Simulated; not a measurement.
# Y2Na2S4, PBE: a self-consistent calculation at fixed positions

Program: an electronic-structure code (development build), plane waves with its own PAW datasets. The cell is a slab in vacuum. It was generated, and needn't be a real material.

## Input

Lengths are in Å, energies in eV and positions fractional. Keys for the starting density, mixing and convergence are left out.

```yaml
crystal:
  lattice:
    - [7.248812, 0.0, 0.0]
    - [1.160284, 3.910573, 0.0]
    - [0.0, 0.0, 23.07782433]
  atoms:
    - { symbol: "Y", position: [0.575686, 0.908049, 0.48247777] }
    - { symbol: "Y", position: [0.66668, 0.34037, 0.63168105] }
    - { symbol: Na, position: [0.038453, 0.171454, 0.40740792] }
    - { symbol: Na, position: [0.118412, 0.628624, 0.55710854] }
    - { symbol: S, position: [0.743538, 0.800504, 0.36831895] }
    - { symbol: S, position: [0.82499, 0.268843, 0.52226249] }
    - { symbol: S, position: [0.333932, 0.517506, 0.43991677] }
    - { symbol: S, position: [0.415184, 0.979747, 0.59391435] }
kpoints:
  mp_grid: { grid: [3, 5, 1], shift: [0.0, 0.5, 0.0] }
magnetization:
  spin_polarized: false
scf:
  occupations: { method: fermi_dirac }
  lower_state_search: "off"
hamiltonian:
  pseudopotentials: { kind: paw }
  xc: pbe
efield:
  axis: 3
  dipole_correction: true
basis:
  ecutwfc: 420
```

## Result

- Free energy: -14286.7580 eV per cell, -1785.8447 eV per atom (its zero depends on the PAW datasets)
- Energy extrapolated to zero smearing: -14286.6371 eV per cell
- Valence electrons: 64
- k-points at the start of the run: 8
- Spin: not polarised

Electrons near each atom are the smooth valence density's integral over a sphere (radii in Å: Y 1.40, Na 1.40, S 1.32). The spheres may overlap, only waves up to 11 Å⁻¹ are summed, and the values aren't ionic charges.

| Atom | Electrons |
|---|---|
| Y 1 | 8.75 |
| Y 2 | 8.69 |
| Na 3 | 8.18 |
| Na 4 | 8.19 |
| S 5 | 4.98 |
| S 6 | 5.32 |
| S 7 | 5.22 |
| S 8 | 5.30 |

Long-wave Fourier components of the smooth valence density, as its integral over the cell times exp(-iG·r), in electrons:

| h k l | d, Å | Re | Im |
|---|---|---|---|
| 0 0 1 | 23.078 | -54.2 | 2.46 |
| 0 0 2 | 11.539 | 30.5 | -2.86 |
| 0 0 3 | 7.693 | -5.99 | 1.15 |
| 1 0 0 | 6.949 | -3.69 | 7.19 |
| 1 0 1 | 6.654 | 1.39 | -9.81 |
| 1 0 -1 | 6.654 | 4.10 | 1.42 |
| 1 0 2 | 5.953 | 0.68 | 5.33 |
| 1 0 -2 | 5.953 | -2.51 | -9.20 |
| 0 0 4 | 5.769 | -8.85 | 0.91 |
| 1 0 3 | 5.157 | -0.23 | 1.82 |
| 1 0 -3 | 5.157 | 0.78 | 8.79 |
| 0 0 5 | 4.616 | 11.5 | -1.51 |
| 1 0 4 | 4.439 | -3.43 | -6.36 |
| 1 0 -4 | 4.439 | -0.94 | 1.66 |

This state isn't known to be the ground state.
